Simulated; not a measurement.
# TbBPd3, PBE: a self-consistent calculation at fixed positions

Program: an electronic-structure code (development build), plane waves with its own PAW datasets. The cell is disordered. It was generated, and needn't be a real material.

## Input

Lengths are in Å, energies in eV and positions fractional. Keys for the starting density, mixing and convergence are left out.

```yaml
crystal:
  lattice:
    - [3.956228, -0.2067, -0.445854]
    - [-1.026822, 4.720608, -0.04206]
    - [-0.657382, 1.402464, 3.946216]
  atoms:
    - { symbol: Tb, position: [0.749633, 0.794916, 0.486194] }
    - { symbol: B, position: [0.802599, 0.470941, 0.061831] }
    - { symbol: Pd, position: [0.324138, 0.62045, 0.954008] }
    - { symbol: Pd, position: [0.645108, 0.134176, 0.82387] }
    - { symbol: Pd, position: [0.13427, 0.355971, 0.535585] }
kpoints:
  mp_grid: { grid: [5, 4, 5], shift: [0.0, 0.5, 0.0] }
magnetization:
  spin_polarized: false
scf:
  occupations: { method: fermi_dirac }
  lower_state_search: "off"
hamiltonian:
  pseudopotentials: { kind: paw }
  xc: pbe
basis:
  ecutwfc: 420
```

## Result

- Free energy: -31011.6553 eV per cell, -6202.3311 eV per atom (its zero depends on the PAW datasets)
- Energy extrapolated to zero smearing: -31011.2606 eV per cell
- Valence electrons: 76
- k-points at the start of the run: 50
- Spin: not polarised

Electrons near each atom are the smooth valence density's integral over a sphere (radii in Å: Tb 1.40, B 1.15, Pd 1.40). The spheres may overlap, only waves up to 11 Å⁻¹ are summed, and the values aren't ionic charges.

| Atom | Electrons |
|---|---|
| Tb 1 | 17.33 |
| B 2 | 3.14 |
| Pd 3 | 17.99 |
| Pd 4 | 17.89 |
| Pd 5 | 17.97 |

Long-wave Fourier components of the smooth valence density, as its integral over the cell times exp(-iG·r), in electrons:

| h k l | d, Å | Re | Im |
|---|---|---|---|
| 0 1 0 | 4.453 | -7.91 | 1.46 |
| 0 0 1 | 3.891 | -6.07 | 17.4 |
| 1 0 0 | 3.768 | -4.80 | 3.88 |
| 0 1 1 | 3.490 | 6.85 | 5.02 |
| 1 -1 0 | 3.177 | -2.48 | 26.5 |
| 1 -1 -1 | 3.117 | -16.0 | 7.25 |
| 1 0 -1 | 3.033 | -13.6 | -1.46 |
| 1 1 0 | 2.647 | -8.99 | 14.9 |
| 0 1 -1 | 2.575 | -8.88 | -1.55 |
| 1 0 1 | 2.467 | -14.5 | -12.0 |
| 1 -2 -1 | 2.247 | 0.37 | 10.8 |
| 0 2 1 | 2.241 | 18.9 | -25.6 |
| 0 2 0 | 2.226 | -9.29 | -3.89 |
| 1 1 1 | 2.224 | 16.8 | 6.63 |

This state isn't known to be the ground state.
